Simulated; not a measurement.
# Ag2Na4Si4, PBE: a self-consistent calculation at fixed positions

Program: an electronic-structure code (development build), plane waves with its own PAW datasets. The cell is a known structure type with other elements put in, then strained and with its atoms displaced. It was generated, and needn't be a real material.

## Input

Lengths are in Å, energies in eV and positions fractional. Keys for the starting density, mixing and convergence are left out.

```yaml
crystal:
  lattice:
    - [6.675848, -0.002235, 0.00951]
    - [-0.002235, 6.699167, 0.025861]
    - [0.005583, 0.015182, 3.946283]
  atoms:
    - { symbol: Ag, position: [0.992412, 0.997099, 0.972553] }
    - { symbol: Ag, position: [0.482705, 0.485183, 0.994867] }
    - { symbol: Na, position: [0.186467, 0.677532, 0.46358] }
    - { symbol: Na, position: [0.31696, 0.169991, 0.49864] }
    - { symbol: Na, position: [0.841014, 0.312764, 0.494019] }
    - { symbol: Na, position: [0.645323, 0.808227, 0.474969] }
    - { symbol: Si, position: [0.363215, 0.865128, 0.023126] }
    - { symbol: Si, position: [0.15038, 0.421238, 0.007644] }
    - { symbol: Si, position: [0.594244, 0.110984, 0.029695] }
    - { symbol: Si, position: [0.885282, 0.630236, 0.990783] }
kpoints:
  mp_grid: { grid: [3, 3, 5], shift: [0.5, 0.0, 0.0] }
magnetization:
  spin_polarized: false
scf:
  occupations: { method: fermi_dirac }
  lower_state_search: "off"
hamiltonian:
  pseudopotentials: { kind: paw }
  xc: pbe
basis:
  ecutwfc: 420
```

## Result

- Free energy: -23666.6712 eV per cell, -2366.6671 eV per atom (its zero depends on the PAW datasets)
- Energy extrapolated to zero smearing: -23666.6148 eV per cell
- Valence electrons: 90
- k-points at the start of the run: 23
- Spin: not polarised

Electrons near each atom are the smooth valence density's integral over a sphere (radii in Å: Ag 1.40, Na 1.40, Si 1.40). The spheres may overlap, only waves up to 11 Å⁻¹ are summed, and the values aren't ionic charges.

| Atom | Electrons |
|---|---|
| Ag 1 | 18.09 |
| Ag 2 | 18.26 |
| Na 3 | 8.72 |
| Na 4 | 8.56 |
| Na 5 | 8.45 |
| Na 6 | 8.56 |
| Si 7 | 3.44 |
| Si 8 | 3.56 |
| Si 9 | 3.35 |
| Si 10 | 3.34 |

Long-wave Fourier components of the smooth valence density, as its integral over the cell times exp(-iG·r), in electrons:

| h k l | d, Å | Re | Im |
|---|---|---|---|
| 0 1 0 | 6.699 | -0.19 | 0.11 |
| 1 0 0 | 6.676 | -1.09 | -3.83 |
| 1 -1 0 | 4.730 | 19.8 | 2.65 |
| 1 1 0 | 4.727 | 20.8 | 2.08 |
| 0 0 1 | 3.946 | 7.92 | -0.79 |
| 0 1 1 | 3.412 | 1.55 | 1.46 |
| 1 0 1 | 3.401 | -0.25 | 2.18 |
| 1 0 -1 | 3.393 | 1.00 | -2.30 |
| 0 1 -1 | 3.389 | -2.54 | -2.41 |
| 0 2 0 | 3.349 | 9.64 | 1.06 |
| 2 0 0 | 3.338 | 12.7 | 4.19 |
| 1 1 1 | 3.041 | 28.1 | 9.46 |
| 1 -1 -1 | 3.035 | 27.5 | -5.56 |
| 1 -1 1 | 3.025 | 29.5 | 2.76 |

This state isn't known to be the ground state.
